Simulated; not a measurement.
# Au2Yb2Sb2, a composed functional: a self-consistent calculation at fixed positions

Program: an electronic-structure code (development build), plane waves with its own PAW datasets. The cell is disordered. It was generated, and needn't be a real material.

## Input

Lengths are in Å, energies in eV and positions fractional. Keys for the starting density, mixing and convergence are left out.

```yaml
crystal:
  lattice:
    - [4.211801, -0.096996, 0.309421]
    - [-0.999552, 5.932131, 1.222159]
    - [-0.410655, 0.4793, 6.183368]
  atoms:
    - { symbol: Au, position: [0.384542, 0.982324, 0.338866] }
    - { symbol: Au, position: [0.822738, 0.741659, 0.549972] }
    - { symbol: Yb, position: [0.696658, 0.221287, 0.738508] }
    - { symbol: Yb, position: [0.087115, 0.791996, 0.977162] }
    - { symbol: Sb, position: [0.953027, 0.266063, 0.193051] }
    - { symbol: Sb, position: [0.509284, 0.50797, 0.286392] }
kpoints:
  mp_grid: { grid: [4, 3, 3], shift: [0.0, 0.0, 0.5] }
magnetization:
  spin_polarized: false
scf:
  occupations: { method: fermi_dirac }
  lower_state_search: standard
hamiltonian:
  pseudopotentials: { kind: paw }
  xc: { exchange: r2scan, correlation: pbesol }
basis:
  ecutwfc: 500
```

## Result

- Free energy: -67007.0979 eV per cell, -11167.8496 eV per atom (its zero depends on the PAW datasets)
- Energy extrapolated to zero smearing: -67007.0017 eV per cell
- Valence electrons: 116
- k-points at the start of the run: 19
- Spin: not polarised

Electrons near each atom are the smooth valence density's integral over a sphere (radii in Å: Au 1.40, Yb 1.40, Sb 1.40). The spheres may overlap, only waves up to 11 Å⁻¹ are summed, and the values aren't ionic charges.

| Atom | Electrons |
|---|---|
| Au 1 | 18.03 |
| Au 2 | 17.97 |
| Yb 3 | 22.02 |
| Yb 4 | 22.09 |
| Sb 5 | 13.35 |
| Sb 6 | 13.36 |

Long-wave Fourier components of the smooth valence density, as the integral over the cell of the density times exp(-iG·r), in electrons:

| h k l | d, Å | Re | Im |
|---|---|---|---|
| 0 0 1 | 5.951 | -3.59 | -9.18 |
| 0 1 0 | 5.792 | 10.9 | 6.11 |
| 0 1 1 | 4.920 | 2.82 | 4.26 |
| 1 0 0 | 4.156 | 5.12 | 15.5 |
| 1 -1 0 | 3.705 | -16.1 | -25.5 |
| 0 1 -1 | 3.657 | -3.31 | -1.88 |
| 1 0 1 | 3.502 | -2.56 | -8.82 |
| 1 -1 -1 | 3.354 | -21.3 | 8.17 |
| 1 0 -1 | 3.321 | 43.0 | -22.6 |
| 1 1 0 | 3.123 | 18.5 | 5.57 |
| 0 1 2 | 3.025 | -2.81 | 54.8 |
| 1 1 1 | 3.022 | -4.00 | 17.0 |
| 0 0 2 | 2.976 | -10.6 | 3.77 |
| 1 -1 1 | 2.972 | -2.89 | -14.3 |

This state isn't known to be the ground state.
